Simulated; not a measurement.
# Na5O5Pb, r2SCAN: a self-consistent calculation at fixed positions

Program: an electronic-structure code (development build), plane waves with its own PAW datasets. The cell is a crystal's, with a point defect. It was generated, and needn't be a real material.

## Input

Lengths are in Å, energies in eV and positions fractional. Keys for the starting density, mixing and convergence are left out.

```yaml
crystal:
  lattice:
    - [-0.026237, 0.132773, 5.462155]
    - [3.702103, -3.684736, 2.620574]
    - [3.757716, 3.714112, -2.65704]
  atoms:
    - { symbol: Na, position: [0.293374, 0.002549, 0.590862] }
    - { symbol: Na, position: [0.274677, 0.418637, 0.990279] }
    - { symbol: Na, position: [0.715998, 0.994109, 0.427935] }
    - { symbol: Na, position: [0.713186, 0.580409, 0.009288] }
    - { symbol: O, position: [0.001325, 0.261646, 0.267104] }
    - { symbol: O, position: [0.269847, 0.723903, 0.25656] }
    - { symbol: O, position: [0.98516, 0.741022, 0.716549] }
    - { symbol: O, position: [0.722576, 0.266026, 0.714408] }
    - { symbol: O, position: [0.435558, 0.010898, 0.992367] }
    - { symbol: Na, position: [0.252565, 0.498261, 0.493814] }
    - { symbol: Pb, position: [0.05298, 0.019571, 0.996851] }
kpoints:
  mp_grid: { grid: [4, 4, 4], shift: [0.0, 0.0, 0.0] }
magnetization:
  spin_polarized: false
scf:
  occupations: { method: fermi_dirac }
  lower_state_search: "off"
hamiltonian:
  pseudopotentials: { kind: paw }
  xc: r2scan
basis:
  ecutwfc: 500
```

## Result

- Free energy: -22205.9866 eV per cell, -2018.7261 eV per atom (its zero depends on the PAW datasets)
- Energy extrapolated to zero smearing: -22205.8952 eV per cell
- Valence electrons: 89
- k-points at the start of the run: 36
- Spin: not polarised

Electrons near each atom are the smooth valence density's integral over a sphere (radii in Å: Na 1.40, O 0.95, Pb 1.40). The spheres may overlap, only waves up to 11 Å⁻¹ are summed, and the values aren't ionic charges.

| Atom | Electrons |
|---|---|
| Na 1 | 8.54 |
| Na 2 | 8.61 |
| Na 3 | 8.69 |
| Na 4 | 8.49 |
| O 5 | 5.71 |
| O 6 | 5.63 |
| O 7 | 5.62 |
| O 8 | 5.66 |
| O 9 | 5.70 |
| Na 10 | 8.63 |
| Pb 11 | 12.57 |

Long-wave Fourier components of the smooth valence density, as its integral over the cell times exp(-iG·r), in electrons:

| h k l | d, Å | Re | Im |
|---|---|---|---|
| 0 0 1 | 5.319 | 7.43 | 0.79 |
| 0 1 0 | 5.276 | 8.35 | -1.72 |
| 1 0 0 | 4.524 | 7.04 | -12.6 |
| 1 0 -1 | 4.425 | 6.52 | 1.15 |
| 1 1 0 | 4.383 | 4.69 | 1.79 |
| 1 1 -1 | 4.319 | 5.31 | -13.9 |
| 0 1 -1 | 3.762 | -4.17 | -3.03 |
| 0 1 1 | 3.730 | -3.06 | 0.72 |
| 1 0 1 | 2.919 | -0.62 | 0.31 |
| 1 -1 0 | 2.917 | 0.01 | 3.49 |
| 1 -1 -1 | 2.882 | -2.54 | -9.65 |
| 1 1 1 | 2.873 | -2.98 | -13.0 |
| 1 0 -2 | 2.841 | -2.73 | -9.06 |
| 1 1 -2 | 2.818 | -1.51 | 4.10 |

This state isn't known to be the ground state.
